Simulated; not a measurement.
# Cu4Si2O8, PBE +U: a self-consistent calculation at fixed positions

Program: an electronic-structure code (development build), plane waves with its own PAW datasets. The cell is a known structure type with other elements put in, then strained and with its atoms displaced. It was generated, and needn't be a real material.

## Input

Lengths are in Å, energies in eV and positions fractional. Keys for the starting density, mixing and convergence are left out.

```yaml
crystal:
  lattice:
    - [-0.077938, 4.143025, 4.142217]
    - [3.94405, 0.144493, 3.919786]
    - [4.133897, 4.11044, -0.045354]
  atoms:
    - { symbol: Cu, position: [0.502122, 0.499333, 0.534032] }
    - { symbol: Cu, position: [0.02401, 0.494675, 0.499182] }
    - { symbol: Cu, position: [0.494474, 0.466314, 0.005894] }
    - { symbol: Cu, position: [0.482671, 0.033652, 0.488908] }
    - { symbol: Si, position: [0.107257, 0.109862, 0.118208] }
    - { symbol: Si, position: [0.87925, 0.874543, 0.850496] }
    - { symbol: O, position: [0.222119, 0.276396, 0.221395] }
    - { symbol: O, position: [0.246957, 0.752505, 0.751129] }
    - { symbol: O, position: [0.261147, 0.230525, 0.768488] }
    - { symbol: O, position: [0.760642, 0.243472, 0.743409] }
    - { symbol: O, position: [0.766452, 0.245501, 0.25205] }
    - { symbol: O, position: [0.755098, 0.751048, 0.758507] }
    - { symbol: O, position: [0.247017, 0.767363, 0.231942] }
    - { symbol: O, position: [0.735284, 0.777078, 0.233472] }
kpoints:
  mp_grid: { grid: [4, 4, 4], shift: [0.5, 0.0, 0.0] }
magnetization:
  spin_polarized: true
scf:
  occupations: { method: cold, width: 0.0241 }
hamiltonian:
  pseudopotentials: { kind: paw }
  xc: pbe
  hubbard:
    projectors: all-electron-ortho-atomic
    sites: [{ species: Cu, l: d, u: 4.58, j: 0.52 }]
basis:
  ecutwfc: 420
```

## Result

- Free energy: -32305.3814 eV per cell, -2307.5272 eV per atom (its zero depends on the PAW datasets)
- Energy extrapolated to zero smearing: -32305.3814 eV per cell
- Valence electrons: 132
- k-points at the start of the run: 32
- Spin: collinear
- Total spin moment of the cell: about 4.0 μB

Electrons near each atom are the smooth valence density's integral over a sphere (radii in Å: Cu 1.40, Si 1.40, O 0.95). The spheres may overlap, only waves up to 11 Å⁻¹ are summed, and the values aren't ionic charges. The spin moments are the program's own, from other spheres that don't overlap.

| Atom | Electrons | Spin moment, μB |
|---|---|---|
| Cu 1 | 19.02 | 0.65 |
| Cu 2 | 18.79 | 0.67 |
| Cu 3 | 18.98 | 0.66 |
| Cu 4 | 18.88 | 0.63 |
| Si 5 | 6.64 | 0.00 |
| Si 6 | 5.99 | 0.00 |
| O 7 | 5.75 | 0.21 |
| O 8 | 5.78 | 0.17 |
| O 9 | 5.83 | 0.14 |
| O 10 | 5.87 | 0.10 |
| O 11 | 5.81 | 0.12 |
| O 12 | 5.84 | 0.09 |
| O 13 | 5.91 | 0.09 |
| O 14 | 5.69 | 0.22 |

Long-wave Fourier components of the smooth valence density, as its integral over the cell times exp(-iG·r), in electrons:

| h k l | d, Å | Re | Im |
|---|---|---|---|
| 1 0 0 | 4.816 | -29.0 | -4.51 |
| 0 0 1 | 4.764 | -27.4 | 1.97 |
| 1 1 1 | 4.695 | 28.1 | 4.12 |
| 0 1 0 | 4.476 | -28.2 | -7.35 |
| 0 1 1 | 4.070 | 0.03 | -2.84 |
| 1 0 1 | 4.050 | -0.36 | -0.78 |
| 1 1 0 | 4.044 | 0.06 | 6.64 |
| 1 0 -1 | 2.970 | 1.58 | 3.86 |
| 2 1 1 | 2.929 | -2.33 | -11.7 |
| 1 1 2 | 2.914 | -3.45 | -2.75 |
| 1 -1 0 | 2.829 | 1.72 | -2.64 |
| 0 1 -1 | 2.799 | 2.12 | 3.79 |
| 1 2 1 | 2.777 | -0.63 | -11.2 |
| 2 1 0 | 2.511 | -26.1 | 0.00 |

This state isn't known to be the ground state.
